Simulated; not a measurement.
# FO, a composed functional: a self-consistent calculation at fixed positions

Program: an electronic-structure code (development build), plane waves with its own PAW datasets. The system is an isolated atom, molecule or cluster in a periodic box.

## Input

Lengths are in Å, energies in eV and positions fractional. Keys for the starting density, mixing and convergence are left out.

```yaml
crystal:
  lattice:
    - [11.043306, 0.0, 0.0]
    - [0.0, 9.966712, 0.0]
    - [0.0, 0.0, 11.368997]
  atoms:
    - { symbol: F, position: [0.845536, 0.905702, 0.72286] }
    - { symbol: O, position: [0.733874, 0.98638, 0.700929] }
kpoints:
  mp_grid: { grid: [1, 1, 1], shift: [0.0, 0.0, 0.0] }
magnetization:
  spin_polarized: false
scf:
  occupations: { method: fermi_dirac }
  lower_state_search: "off"
hamiltonian:
  pseudopotentials: { kind: paw }
  xc: { exchange: b88, correlation: lyp }
basis:
  ecutwfc: 420
```

## Result

- Free energy: -1373.3350 eV per cell, -686.6675 eV per atom (its zero depends on the PAW datasets)
- Energy extrapolated to zero smearing: -1373.2226 eV per cell
- Valence electrons: 13
- k-points at the start of the run: 1
- Spin: not polarised

Electrons near each atom are the smooth valence density's integral over a sphere (radii in Å: F 0.96, O 0.95). The spheres may overlap, only waves up to 11 Å⁻¹ are summed, and the values aren't ionic charges.

| Atom | Electrons |
|---|---|
| F 1 | 6.51 |
| O 2 | 5.23 |

Long-wave Fourier components of the smooth valence density, as its integral over the cell times exp(-iG·r), in electrons:

| h k l | d, Å | Re | Im |
|---|---|---|---|
| 0 0 1 | 11.369 | -2.93 | 12.3 |
| 1 0 0 | 11.043 | 3.28 | 11.5 |
| 0 1 0 | 9.967 | 11.4 | 4.30 |
| 1 0 1 | 7.921 | -11.3 | 0.53 |
| 1 0 -1 | 7.921 | 10.4 | -5.83 |
| 0 1 1 | 7.495 | -6.76 | 10.0 |
| 0 1 -1 | 7.495 | 1.49 | -11.6 |
| 1 1 0 | 7.399 | -0.99 | 12.2 |
| 1 -1 0 | 7.399 | 6.10 | 8.10 |
| 1 1 1 | 6.201 | -11.2 | -3.65 |
| 1 1 -1 | 6.201 | 11.8 | -1.82 |
| 1 -1 1 | 6.201 | -8.62 | 3.82 |
| 1 -1 -1 | 6.201 | 6.60 | -7.97 |
| 0 0 2 | 5.684 | -10.4 | -5.25 |

This state isn't known to be the ground state.
